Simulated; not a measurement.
# K2Na2Se2O8, LDA: a self-consistent calculation at fixed positions

Program: an electronic-structure code (development build), plane waves with its own PAW datasets. The cell is a known structure type with other elements put in, at an estimated volume. It was generated, and needn't be a real material.

## Input

Lengths are in Å, energies in eV and positions fractional. Keys for the starting density, mixing and convergence are left out.

```yaml
crystal:
  lattice:
    - [5.759063, 0.0, 0.0]
    - [-2.879531, 4.987497, 0.0]
    - [0.0, 0.0, 7.372167]
  atoms:
    - { symbol: K, position: [0.0, 0.0, 0.0] }
    - { symbol: Na, position: [0.0, 0.0, 0.504] }
    - { symbol: Na, position: [0.66667, 0.33333, 0.689] }
    - { symbol: K, position: [0.33333, 0.66667, 0.309] }
    - { symbol: Se, position: [0.66667, 0.33333, 0.234] }
    - { symbol: Se, position: [0.33333, 0.66667, 0.764] }
    - { symbol: O, position: [0.66667, 0.33333, 0.026] }
    - { symbol: O, position: [0.33333, 0.66667, 0.955] }
    - { symbol: O, position: [0.187, 0.813, 0.71] }
    - { symbol: O, position: [0.187, 0.374, 0.71] }
    - { symbol: O, position: [0.626, 0.813, 0.71] }
    - { symbol: O, position: [0.803, 0.197, 0.314] }
    - { symbol: O, position: [0.803, 0.606, 0.314] }
    - { symbol: O, position: [0.394, 0.197, 0.314] }
kpoints:
  mp_grid: { grid: [4, 4, 3], shift: [0.0, 0.0, 0.5] }
magnetization:
  spin_polarized: false
scf:
  occupations: { method: cold, width: 0.1742 }
  lower_state_search: "off"
hamiltonian:
  pseudopotentials: { kind: paw }
  xc: lda
basis:
  ecutwfc: 420
```

## Result

- Free energy: -21126.7877 eV per cell, -1509.0563 eV per atom (its zero depends on the PAW datasets)
- Energy extrapolated to zero smearing: -21126.7877 eV per cell
- Valence electrons: 116
- k-points at the start of the run: 9
- Spin: not polarised

Electrons near each atom are the smooth valence density's integral over a sphere (radii in Å: K 1.40, Na 1.40, Se 1.40, O 0.95). The spheres may overlap, only waves up to 11 Å⁻¹ are summed, and the values aren't ionic charges.

| Atom | Electrons |
|---|---|
| K 1 | 7.82 |
| Na 2 | 8.32 |
| Na 3 | 8.13 |
| K 4 | 7.85 |
| Se 5 | 21.34 |
| Se 6 | 21.56 |
| O 7 | 5.94 |
| O 8 | 6.28 |
| O 9 | 6.00 |
| O 10 | 6.00 |
| O 11 | 6.00 |
| O 12 | 6.08 |
| O 13 | 6.08 |
| O 14 | 6.08 |

Long-wave Fourier components of the smooth valence density, as its integral over the cell times exp(-iG·r), in electrons:

| h k l | d, Å | Re | Im |
|---|---|---|---|
| 0 0 1 | 7.372 | -3.46 | 2.08 |
| 0 1 0 | 4.987 | -11.7 | -1.40 |
| 1 0 0 | 4.987 | -11.7 | 1.40 |
| 1 -1 0 | 4.987 | -11.7 | -1.40 |
| 0 1 1 | 4.131 | -28.9 | 1.72 |
| 0 1 -1 | 4.131 | 19.5 | 0.91 |
| 1 0 1 | 4.131 | 19.5 | -0.91 |
| 1 0 -1 | 4.131 | -28.9 | -1.72 |
| 1 -1 1 | 4.131 | -28.9 | 1.72 |
| 1 -1 -1 | 4.131 | 19.5 | 0.91 |
| 0 0 2 | 3.686 | -34.1 | 3.20 |
| 0 1 2 | 2.964 | 15.1 | -0.66 |
| 0 1 -2 | 2.964 | 29.1 | 0.74 |
| 1 0 2 | 2.964 | 29.1 | -0.74 |

This state isn't known to be the ground state.
